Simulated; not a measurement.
# LuTa6Si6, r2SCAN: a self-consistent calculation at fixed positions

Program: an electronic-structure code (development build), plane waves with its own PAW datasets. The cell is a known structure type with other elements put in, at an estimated volume. It was generated, and needn't be a real material.

## Input

Lengths are in Å, energies in eV and positions fractional. Keys for the starting density, mixing and convergence are left out.

```yaml
crystal:
  lattice:
    - [2.677947, 4.638337, 0.0]
    - [-2.677947, 4.638337, 0.0]
    - [0.0, 0.0, 8.359971]
  atoms:
    - { symbol: Lu, position: [0.0, 0.0, 0.0] }
    - { symbol: Ta, position: [0.5, 0.5, 0.248] }
    - { symbol: Ta, position: [0.5, 0.0, 0.248] }
    - { symbol: Ta, position: [0.0, 0.5, 0.248] }
    - { symbol: Ta, position: [0.0, 0.5, 0.752] }
    - { symbol: Ta, position: [0.5, 0.0, 0.752] }
    - { symbol: Ta, position: [0.5, 0.5, 0.752] }
    - { symbol: Si, position: [0.3333, 0.3334, 0.5] }
    - { symbol: Si, position: [0.6666, 0.6667, 0.5] }
    - { symbol: Si, position: [0.3333, 0.3334, 0.0] }
    - { symbol: Si, position: [0.6666, 0.6667, 0.0] }
    - { symbol: Si, position: [0.0, 0.0, 0.344] }
    - { symbol: Si, position: [0.0, 0.0, 0.656] }
kpoints:
  mp_grid: { grid: [4, 4, 2], shift: [0.0, 0.0, 0.5] }
magnetization:
  spin_polarized: false
scf:
  occupations: { method: fermi_dirac }
  lower_state_search: "off"
hamiltonian:
  pseudopotentials: { kind: paw }
  xc: r2scan
basis:
  ecutwfc: 500
```

## Result

- Free energy: -78247.9722 eV per cell, -6019.0748 eV per atom (its zero depends on the PAW datasets)
- Energy extrapolated to zero smearing: -78247.9158 eV per cell
- Valence electrons: 127
- k-points at the start of the run: 7
- Spin: not polarised

Electrons near each atom are the smooth valence density's integral over a sphere (radii in Å: Lu 1.40, Ta 1.40, Si 1.40). The spheres may overlap, only waves up to 11 Å⁻¹ are summed, and the values aren't ionic charges.

| Atom | Electrons |
|---|---|
| Lu 1 | 22.97 |
| Ta 2 | 11.70 |
| Ta 3 | 11.69 |
| Ta 4 | 11.69 |
| Ta 5 | 11.69 |
| Ta 6 | 11.69 |
| Ta 7 | 11.70 |
| Si 8 | 3.69 |
| Si 9 | 3.69 |
| Si 10 | 3.91 |
| Si 11 | 3.91 |
| Si 12 | 3.45 |
| Si 13 | 3.45 |

Long-wave Fourier components of the smooth valence density, as its integral over the cell times exp(-iG·r), in electrons:

| h k l | d, Å | Re | Im |
|---|---|---|---|
| 0 0 1 | 8.360 | 20.6 | 0.00 |
| 0 1 0 | 4.638 | 1.69 | 0.00 |
| 1 0 0 | 4.638 | 1.69 | 0.00 |
| 1 1 0 | 4.638 | 1.69 | 0.00 |
| 0 0 2 | 4.180 | -27.1 | 0.00 |
| 0 1 1 | 4.056 | 17.4 | 0.00 |
| 0 1 -1 | 4.056 | 17.4 | 0.00 |
| 1 0 1 | 4.056 | 17.4 | 0.00 |
| 1 0 -1 | 4.056 | 17.4 | 0.00 |
| 1 1 1 | 4.056 | 17.4 | 0.00 |
| 1 1 -1 | 4.056 | 17.4 | 0.00 |
| 1 0 2 | 3.105 | 28.1 | 0.00 |
| 1 0 -2 | 3.105 | 28.1 | 0.00 |
| 0 1 2 | 3.105 | 28.1 | 0.00 |

This state isn't known to be the ground state.
